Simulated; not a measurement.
# Sb4As2S4, LDA: a self-consistent calculation at fixed positions

Program: an electronic-structure code (development build), plane waves with its own PAW datasets. The cell matches entry 9001702 of the Crystallography Open Database, at 1.047 times its volume per atom.

## Input

Lengths are in Å, energies in eV and positions fractional. Keys for the starting density, mixing and convergence are left out.

```yaml
crystal:
  lattice:
    - [0.0, 4.019614, 0.0]
    - [5.457294, -2.009807, 0.0]
    - [-0.047882, 2.009807, -11.469597]
  atoms:
    - { symbol: Sb, position: [0.9548, 0.7341, 0.8245] }
    - { symbol: Sb, position: [0.0452, 0.2659, 0.1755] }
    - { symbol: Sb, position: [0.8119, 0.2259, 0.6021] }
    - { symbol: Sb, position: [0.1881, 0.7741, 0.3979] }
    - { symbol: As, position: [0.3942, 0.7728, 0.9844] }
    - { symbol: As, position: [0.6058, 0.2272, 0.0156] }
    - { symbol: S, position: [0.2114, 0.1852, 0.7624] }
    - { symbol: S, position: [0.7886, 0.8148, 0.2376] }
    - { symbol: S, position: [0.5937, 0.779, 0.5916] }
    - { symbol: S, position: [0.4063, 0.221, 0.4084] }
kpoints:
  mp_grid: { grid: [5, 4, 2], shift: [0.5, 0.5, 0.0] }
magnetization:
  spin_polarized: false
scf:
  occupations: { method: fermi_dirac }
  lower_state_search: "off"
hamiltonian:
  pseudopotentials: { kind: paw }
  xc: lda
basis:
  ecutwfc: 420
```

## Result

- Free energy: -38370.1071 eV per cell, -3837.0107 eV per atom (its zero depends on the PAW datasets)
- Energy extrapolated to zero smearing: -38370.1024 eV per cell
- Valence electrons: 114
- k-points at the start of the run: 20
- Spin: not polarised

Electrons near each atom are the smooth valence density's integral over a sphere (radii in Å: Sb 1.40, As 1.40, S 1.32). The spheres may overlap, only waves up to 11 Å⁻¹ are summed, and the values aren't ionic charges.

| Atom | Electrons |
|---|---|
| Sb 1 | 12.99 |
| Sb 2 | 12.99 |
| Sb 3 | 12.92 |
| Sb 4 | 12.92 |
| As 5 | 13.93 |
| As 6 | 13.93 |
| S 7 | 5.19 |
| S 8 | 5.19 |
| S 9 | 5.21 |
| S 10 | 5.21 |

Long-wave Fourier components of the smooth valence density, as its integral over the cell times exp(-iG·r), in electrons:

| h k l | d, Å | Re | Im |
|---|---|---|---|
| 0 0 1 | 11.470 | 10.2 | 0.00 |
| 0 0 2 | 5.735 | 12.5 | 0.00 |
| 0 1 0 | 5.457 | 10.3 | 0.00 |
| 0 1 -1 | 4.936 | 4.83 | 0.00 |
| 0 1 1 | 4.920 | -7.70 | 0.00 |
| 0 1 -2 | 3.962 | 37.0 | 0.00 |
| 0 1 2 | 3.945 | -30.7 | 0.00 |
| 0 0 3 | 3.823 | 7.98 | 0.00 |
| 1 0 0 | 3.723 | 5.61 | 0.00 |
| 1 -1 1 | 3.723 | 5.61 | 0.00 |
| 1 0 1 | 3.721 | -20.6 | 0.00 |
| 1 -1 0 | 3.721 | -20.6 | 0.00 |
| 1 0 -1 | 3.385 | 0.09 | 0.00 |
| 1 -1 2 | 3.385 | 0.08 | 0.00 |

This state isn't known to be the ground state.
